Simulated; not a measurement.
# O2Cl2Ti2, HSE06: a self-consistent calculation at fixed positions

Program: an electronic-structure code (development build), plane waves with its own PAW datasets. The cell is strained, with displaced atoms. It was generated, and needn't be a real material.

## Input

Lengths are in Å, energies in eV and positions fractional. Keys for the starting density, mixing and convergence are left out.

```yaml
crystal:
  lattice:
    - [3.810202, 0.074163, -0.020239]
    - [0.065838, 3.38249, -0.159511]
    - [-0.043006, -0.381811, 7.866394]
  atoms:
    - { symbol: O, position: [0.789528, 0.740652, 0.947434], spin: 0.0 }
    - { symbol: O, position: [0.234652, 0.251391, 0.054168], spin: 0.0 }
    - { symbol: Cl, position: [0.247146, 0.22439, 0.659422], spin: 0.0 }
    - { symbol: Cl, position: [0.752928, 0.736107, 0.32863], spin: 0.0 }
    - { symbol: Ti, position: [0.262436, 0.769002, 0.878678], spin: 1.0 }
    - { symbol: Ti, position: [0.726838, 0.25485, 0.116035], spin: 1.0 }
kpoints:
  mp_grid: { grid: [5, 5, 3], shift: [0, 0, 0] }
magnetization:
  spin_polarized: true
scf:
  occupations: { method: fermi_dirac }
hamiltonian:
  pseudopotentials: { kind: paw }
  xc: hse06
basis:
  ecutwfc: 420
```

## Result

- Free energy: -8302.5710 eV per cell, -1383.7618 eV per atom (its zero depends on the PAW datasets)
- Energy extrapolated to zero smearing: -8302.5710 eV per cell
- Valence electrons: 50
- k-points at the start of the run: 38
- Spin: collinear
- Total spin moment of the cell: about 2.0 μB

Electrons near each atom are the smooth valence density's integral over a sphere (radii in Å: O 0.95, Cl 1.28, Ti 1.40). The spheres may overlap, only waves up to 11 Å⁻¹ are summed, and the values aren't ionic charges. The spin moments are the program's own, from other spheres that don't overlap.

| Atom | Electrons | Spin moment, μB |
|---|---|---|
| O 1 | 5.82 | 0.00 |
| O 2 | 5.83 | 0.00 |
| Cl 3 | 6.30 | 0.01 |
| Cl 4 | 6.34 | 0.01 |
| Ti 5 | 11.29 | 0.67 |
| Ti 6 | 11.39 | 0.68 |

Long-wave Fourier components of the smooth valence density, as its integral over the cell times exp(-iG·r), in electrons:

| h k l | d, Å | Re | Im |
|---|---|---|---|
| 0 0 1 | 7.840 | 20.4 | -0.04 |
| 0 0 2 | 3.920 | 4.81 | -0.40 |
| 1 0 0 | 3.808 | 0.04 | -0.19 |
| 1 0 -1 | 3.436 | -14.5 | -0.29 |
| 1 0 1 | 3.414 | 14.9 | 0.89 |
| 0 1 0 | 3.369 | 0.63 | -0.04 |
| 0 1 -1 | 3.208 | 6.64 | -1.52 |
| 0 1 1 | 2.994 | -6.51 | 1.45 |
| 1 0 -2 | 2.742 | -1.94 | -0.84 |
| 1 0 2 | 2.720 | 3.82 | 0.85 |
| 0 1 -2 | 2.684 | 23.1 | -0.99 |
| 0 0 3 | 2.613 | 2.12 | 0.18 |
| 1 1 0 | 2.572 | -0.85 | -0.79 |
| 1 1 -1 | 2.503 | 2.99 | 0.07 |

This state isn't known to be the ground state. A hybrid can settle in a wrong state on a partly filled d or f shell, so these values are doubtful.
